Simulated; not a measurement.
# GeP, a composed functional: a self-consistent calculation at fixed positions

Program: an electronic-structure code (development build), plane waves with its own PAW datasets. The cell is a known structure type with other elements put in, then strained and with its atoms displaced. It was generated, and needn't be a real material.

## Input

Lengths are in Å, energies in eV and positions fractional. Keys for the starting density, mixing and convergence are left out.

```yaml
crystal:
  lattice:
    - [0.005002, 3.539589, -0.011263]
    - [3.53826, 0.005002, -0.003286]
    - [1.774189, 1.781061, -2.764613]
  atoms:
    - { symbol: Ge, position: [0.992825, 0.015163, 0.035709] }
    - { symbol: P, position: [0.41905, 0.405884, 0.13663] }
kpoints:
  mp_grid: { grid: [4, 4, 4], shift: [0, 0, 0] }
magnetization:
  spin_polarized: false
scf:
  occupations: { method: gaussian, width: 0.0215 }
hamiltonian:
  pseudopotentials: { kind: paw }
  xc: { exchange: pbe, correlation: pbe, exx: { coeff: 0.353 } }
basis:
  ecutwfc: 420
```

## Result

The hybrid ran on the mesh above. Its free energy and density were then corrected to a 6×6×6 mesh, by adding the change that a PBE run showed between the two meshes.

- Free energy: -5052.3823 eV per cell, -2526.1912 eV per atom (its zero depends on the PAW datasets)
- Valence electrons: 19
- k-points at the start of the run: 36
- Spin: not polarised

Electrons near each atom are the smooth valence density's integral over a sphere (radii in Å: Ge 1.40, P 1.39). The spheres may overlap, only waves up to 11 Å⁻¹ are summed, and the values aren't ionic charges.

| Atom | Electrons |
|---|---|
| Ge 1 | 13.01 |
| P 2 | 4.67 |

Long-wave Fourier components of the smooth valence density, as its integral over the cell times exp(-iG·r), in electrons:

| h k l | d, Å | Re | Im |
|---|---|---|---|
| 1 0 1 | 2.987 | 7.78 | -1.10 |
| 0 1 1 | 2.981 | 7.40 | -2.55 |
| 0 1 0 | 2.975 | 8.10 | -1.89 |
| 1 0 0 | 2.970 | 8.04 | -0.43 |
| 0 0 1 | 2.757 | 9.85 | -3.11 |
| 1 1 1 | 2.506 | 9.31 | -2.07 |
| 1 -1 0 | 2.499 | 9.56 | 1.11 |
| 1 1 2 | 1.860 | 6.10 | -3.34 |
| 1 -1 1 | 1.855 | 6.88 | -0.64 |
| 1 1 0 | 1.849 | 6.87 | -0.29 |
| 1 -1 -1 | 1.849 | 6.45 | 2.50 |
| 2 0 1 | 1.770 | 6.49 | -0.88 |
| 0 2 1 | 1.769 | 5.99 | -2.66 |
| 1 0 2 | 1.636 | 5.63 | -2.61 |

This state isn't known to be the ground state.
